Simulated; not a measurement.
# Sb2Ag6S6, a composed functional: a self-consistent calculation at fixed positions

Program: an electronic-structure code (development build), plane waves with its own PAW datasets. The cell is a slab in vacuum. It was generated, and needn't be a real material.

## Input

Lengths are in Å, energies in eV and positions fractional. Keys for the starting density, mixing and convergence are left out.

```yaml
crystal:
  lattice:
    - [6.842904, 0.0, 0.0]
    - [-1.581087, 6.663415, 0.0]
    - [0.0, 0.0, 22.74431957]
  atoms:
    - { symbol: Sb, position: [0.706197, 0.703826, 0.62628031] }
    - { symbol: Sb, position: [0.361, 0.363637, 0.49217127] }
    - { symbol: Ag, position: [0.136376, 0.786969, 0.47806051] }
    - { symbol: Ag, position: [0.197219, 0.958184, 0.59989316] }
    - { symbol: Ag, position: [0.825382, 0.38327, 0.42190973] }
    - { symbol: Ag, position: [0.675836, 0.84272, 0.46540713] }
    - { symbol: Ag, position: [0.718695, 0.162437, 0.56888035] }
    - { symbol: Ag, position: [0.140358, 0.472673, 0.61316588] }
    - { symbol: S, position: [0.061576, 0.076241, 0.51491991] }
    - { symbol: S, position: [0.50623, 0.166812, 0.42844593] }
    - { symbol: S, position: [0.18406, 0.500543, 0.41558172] }
    - { symbol: S, position: [0.520633, 0.851171, 0.55907211] }
    - { symbol: S, position: [0.853136, 0.534021, 0.5560214] }
    - { symbol: S, position: [0.764645, 0.721105, 0.37371969] }
kpoints:
  mp_grid: { grid: [3, 3, 1], shift: [0.5, 0.0, 0.0] }
magnetization:
  spin_polarized: false
scf:
  occupations: { method: cold, width: 0.0205 }
  lower_state_search: "off"
hamiltonian:
  pseudopotentials: { kind: paw }
  xc: { exchange: r2scan, correlation: pbesol }
efield:
  axis: 3
  dipole_correction: true
basis:
  ecutwfc: 500
```

## Result

- Free energy: -64139.4893 eV per cell, -4581.3921 eV per atom (its zero depends on the PAW datasets)
- Energy extrapolated to zero smearing: -64139.4894 eV per cell
- Valence electrons: 180
- k-points at the start of the run: 5
- Spin: not polarised

Electrons near each atom are the smooth valence density's integral over a sphere (radii in Å: Sb 1.40, Ag 1.40, S 1.32). The spheres may overlap, only waves up to 11 Å⁻¹ are summed, and the values aren't ionic charges.

| Atom | Electrons |
|---|---|
| Sb 1 | 13.14 |
| Sb 2 | 13.09 |
| Ag 3 | 18.07 |
| Ag 4 | 17.99 |
| Ag 5 | 18.06 |
| Ag 6 | 18.08 |
| Ag 7 | 18.12 |
| Ag 8 | 17.87 |
| S 9 | 5.49 |
| S 10 | 5.38 |
| S 11 | 5.35 |
| S 12 | 5.61 |
| S 13 | 5.45 |
| S 14 | 5.09 |

Long-wave Fourier components of the smooth valence density, as its integral over the cell times exp(-iG·r), in electrons:

| h k l | d, Å | Re | Im |
|---|---|---|---|
| 0 0 1 | 22.744 | -157 | 20.4 |
| 0 0 2 | 11.372 | 99.1 | -27.9 |
| 0 0 3 | 7.581 | -32.6 | 17.5 |
| 0 1 0 | 6.663 | -3.85 | 12.8 |
| 1 0 0 | 6.658 | 12.8 | 11.1 |
| 0 1 1 | 6.395 | -3.36 | -4.02 |
| 0 1 -1 | 6.395 | 4.39 | -15.1 |
| 1 0 1 | 6.390 | 0.37 | -4.94 |
| 1 0 -1 | 6.390 | -20.0 | -12.6 |
| 0 1 2 | 5.749 | 10.9 | -8.27 |
| 0 1 -2 | 5.749 | 3.51 | 14.1 |
| 1 0 2 | 5.746 | -13.7 | -2.38 |
| 1 0 -2 | 5.746 | 18.2 | 8.75 |
| 0 0 4 | 5.686 | -16.6 | 5.74 |

This state isn't known to be the ground state.
